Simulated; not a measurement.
# Sn12Lu12Au12, a composed functional: a self-consistent calculation at fixed positions

Program: an electronic-structure code (development build), plane waves with its own PAW datasets. The cell is a slab in vacuum. It was generated, and needn't be a real material.

## Input

Lengths are in Å, energies in eV and positions fractional. Keys for the starting density, mixing and convergence are left out.

```yaml
crystal:
  lattice:
    - [4.600898, 0.0, 0.0]
    - [2.286299, -3.972465, 0.0]
    - [0.0, 0.0, 60.56861241]
  atoms:
    - { symbol: Sn, position: [0.269511, 0.306326, 0.18567928] }
    - { symbol: Sn, position: [0.609377, 0.629707, 0.2485281] }
    - { symbol: Sn, position: [0.917878, 0.96438, 0.30811015] }
    - { symbol: Sn, position: [0.261707, 0.279672, 0.36940132] }
    - { symbol: Sn, position: [0.570235, 0.630494, 0.42947282] }
    - { symbol: Sn, position: [0.896373, 0.941608, 0.49423828] }
    - { symbol: Sn, position: [0.222651, 0.280821, 0.55434304] }
    - { symbol: Sn, position: [0.557062, 0.600984, 0.61522882] }
    - { symbol: Sn, position: [0.860826, 0.966687, 0.67656728] }
    - { symbol: Sn, position: [0.165635, 0.293243, 0.73683666] }
    - { symbol: Sn, position: [0.495966, 0.613613, 0.79857612] }
    - { symbol: Sn, position: [0.816042, 0.928189, 0.85966329] }
    - { symbol: Lu, position: [0.614346, 0.6266, 0.15559362] }
    - { symbol: Lu, position: [0.935968, 0.94773, 0.21699599] }
    - { symbol: Lu, position: [0.274321, 0.296331, 0.27745362] }
    - { symbol: Lu, position: [0.604592, 0.615105, 0.33844972] }
    - { symbol: Lu, position: [0.921685, 0.949075, 0.40082486] }
    - { symbol: Lu, position: [0.225912, 0.306699, 0.46242073] }
    - { symbol: Lu, position: [0.522936, 0.634013, 0.52323384] }
    - { symbol: Lu, position: [0.877209, 0.954939, 0.58287193] }
    - { symbol: Lu, position: [0.181315, 0.293408, 0.64576365] }
    - { symbol: Lu, position: [0.521445, 0.601783, 0.70709598] }
    - { symbol: Lu, position: [0.853349, 0.934833, 0.76681899] }
    - { symbol: Lu, position: [0.141545, 0.312945, 0.82888418] }
    - { symbol: Au, position: [0.300406, 0.289496, 0.14033671] }
    - { symbol: Au, position: [0.590652, 0.634225, 0.20175922] }
    - { symbol: Au, position: [0.944012, 0.936167, 0.26456952] }
    - { symbol: Au, position: [0.259332, 0.287938, 0.32344586] }
    - { symbol: Au, position: [0.582256, 0.604708, 0.3835515] }
    - { symbol: Au, position: [0.884625, 0.951376, 0.44645373] }
    - { symbol: Au, position: [0.23114, 0.272065, 0.50806537] }
    - { symbol: Au, position: [0.54406, 0.600084, 0.56883119] }
    - { symbol: Au, position: [0.868256, 0.951398, 0.63080181] }
    - { symbol: Au, position: [0.199162, 0.285737, 0.69039787] }
    - { symbol: Au, position: [0.503047, 0.607602, 0.7520743] }
    - { symbol: Au, position: [0.825176, 0.938519, 0.81491612] }
kpoints:
  mp_grid: { grid: [5, 5, 1], shift: [0.0, 0.5, 0.0] }
magnetization:
  spin_polarized: false
scf:
  occupations: { method: fermi_dirac }
  lower_state_search: "off"
hamiltonian:
  pseudopotentials: { kind: paw }
  xc: { exchange: r2scan, correlation: pbesol }
efield:
  axis: 3
  dipole_correction: true
basis:
  ecutwfc: 500
```

## Result

- Free energy: -407791.6744 eV per cell, -11327.5465 eV per atom (its zero depends on the PAW datasets)
- Energy extrapolated to zero smearing: -407791.5452 eV per cell
- Valence electrons: 696
- k-points at the start of the run: 13
- Spin: not polarised

Electrons near each atom are the smooth valence density's integral over a sphere (radii in Å: Sn 1.40, Lu 1.40, Au 1.40). The spheres may overlap, only waves up to 11 Å⁻¹ are summed, and the values aren't ionic charges.

| Atom | Electrons |
|---|---|
| Sn 1 | 12.42 |
| Sn 2 | 12.42 |
| Sn 3 | 12.47 |
| Sn 4 | 12.42 |
| Sn 5 | 12.41 |
| Sn 6 | 12.43 |
| Sn 7 | 12.46 |
| Sn 8 | 12.40 |
| Sn 9 | 12.44 |
| Sn 10 | 12.45 |
| Sn 11 | 12.40 |
| Sn 12 | 12.14 |
| Lu 13 | 22.84 |
| Lu 14 | 22.91 |
| Lu 15 | 23.00 |
| Lu 16 | 22.96 |
| Lu 17 | 22.93 |
| Lu 18 | 22.91 |
| Lu 19 | 22.98 |
| Lu 20 | 22.95 |
| Lu 21 | 22.98 |
| Lu 22 | 22.96 |
| Lu 23 | 22.92 |
| Lu 24 | 22.91 |
| Au 25 | 17.92 |
| Au 26 | 18.17 |
| Au 27 | 18.24 |
| Au 28 | 18.19 |
| Au 29 | 18.19 |
| Au 30 | 18.15 |
| Au 31 | 18.22 |
| Au 32 | 18.22 |
| Au 33 | 18.17 |
| Au 34 | 18.21 |
| Au 35 | 18.21 |
| Au 36 | 18.20 |

Long-wave Fourier components of the smooth valence density, as its integral over the cell times exp(-iG·r), in electrons:

| h k l | d, Å | Re | Im |
|---|---|---|---|
| 0 0 1 | 60.569 | -223 | -7.46 |
| 0 0 2 | 30.284 | -150 | -10.6 |
| 0 0 3 | 20.189 | -57.5 | -4.39 |
| 0 0 4 | 15.142 | 14.9 | -0.38 |
| 0 0 5 | 12.114 | 44.7 | 11.5 |
| 0 0 6 | 10.095 | 47.0 | 8.79 |
| 0 0 7 | 8.653 | 20.9 | 7.90 |
| 0 0 8 | 7.571 | -13.5 | -7.97 |
| 0 0 9 | 6.730 | -29.3 | -10.0 |
| 0 0 10 | 6.057 | -25.2 | -13.7 |
| 0 0 11 | 5.506 | -1.60 | -10.4 |
| 0 0 12 | 5.047 | 14.7 | 14.5 |
| 0 0 13 | 4.659 | 8.26 | 30.2 |
| 0 0 14 | 4.326 | 11.2 | 30.7 |

This state isn't known to be the ground state.
